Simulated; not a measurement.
# N4Si4, PBE: a self-consistent calculation at fixed positions

Program: an electronic-structure code (development build), plane waves with its own PAW datasets. The cell is disordered. It was generated, and needn't be a real material.

## Input

Lengths are in Å, energies in eV and positions fractional. Keys for the starting density, mixing and convergence are left out.

```yaml
crystal:
  lattice:
    - [5.290726, -0.571751, -1.009428]
    - [0.208531, 5.381561, -0.156667]
    - [0.462233, -0.229639, 4.501552]
  atoms:
    - { symbol: "N", position: [0.9809, 0.975107, 0.037753] }
    - { symbol: "N", position: [0.811757, 0.536928, 0.89623] }
    - { symbol: "N", position: [0.662284, 0.608797, 0.35523] }
    - { symbol: "N", position: [0.462073, 0.778914, 0.725222] }
    - { symbol: Si, position: [0.433308, 0.992661, 0.240252] }
    - { symbol: Si, position: [0.181144, 0.522431, 0.268346] }
    - { symbol: Si, position: [0.894647, 0.16415, 0.547767] }
    - { symbol: Si, position: [0.394486, 0.303546, 0.766881] }
kpoints:
  mp_grid: { grid: [4, 4, 4], shift: [0.0, 0.5, 0.0] }
magnetization:
  spin_polarized: false
scf:
  occupations: { method: fermi_dirac }
  lower_state_search: "off"
hamiltonian:
  pseudopotentials: { kind: paw }
  xc: pbe
basis:
  ecutwfc: 420
```

## Result

- Free energy: -4060.9573 eV per cell, -507.6197 eV per atom (its zero depends on the PAW datasets)
- Energy extrapolated to zero smearing: -4060.8547 eV per cell
- Valence electrons: 36
- k-points at the start of the run: 32
- Spin: not polarised

Electrons near each atom are the smooth valence density's integral over a sphere (radii in Å: N 1.02, Si 1.40). The spheres may overlap, only waves up to 11 Å⁻¹ are summed, and the values aren't ionic charges.

| Atom | Electrons |
|---|---|
| N 1 | 4.24 |
| N 2 | 4.21 |
| N 3 | 4.21 |
| N 4 | 4.26 |
| Si 5 | 2.76 |
| Si 6 | 2.70 |
| Si 7 | 2.66 |
| Si 8 | 2.78 |

Long-wave Fourier components of the smooth valence density, as its integral over the cell times exp(-iG·r), in electrons:

| h k l | d, Å | Re | Im |
|---|---|---|---|
| 1 0 0 | 5.386 | -1.81 | 3.95 |
| 0 1 0 | 5.360 | -2.04 | 4.70 |
| 0 0 1 | 4.502 | 2.29 | 0.91 |
| 1 -1 0 | 3.937 | 4.13 | -0.13 |
| 1 1 0 | 3.675 | 0.23 | -7.77 |
| 1 0 -1 | 3.609 | 4.97 | 2.61 |
| 0 1 -1 | 3.593 | 2.10 | 0.70 |
| 1 0 1 | 3.318 | 5.30 | -1.35 |
| 0 1 1 | 3.317 | 1.43 | -0.18 |
| 1 1 -1 | 3.020 | -1.20 | 1.88 |
| 1 -1 -1 | 2.968 | 2.52 | -0.61 |
| 1 -1 1 | 2.959 | 0.11 | -6.22 |
| 1 1 1 | 2.700 | 3.18 | 0.74 |
| 2 0 0 | 2.693 | 2.31 | 2.69 |

This state isn't known to be the ground state.
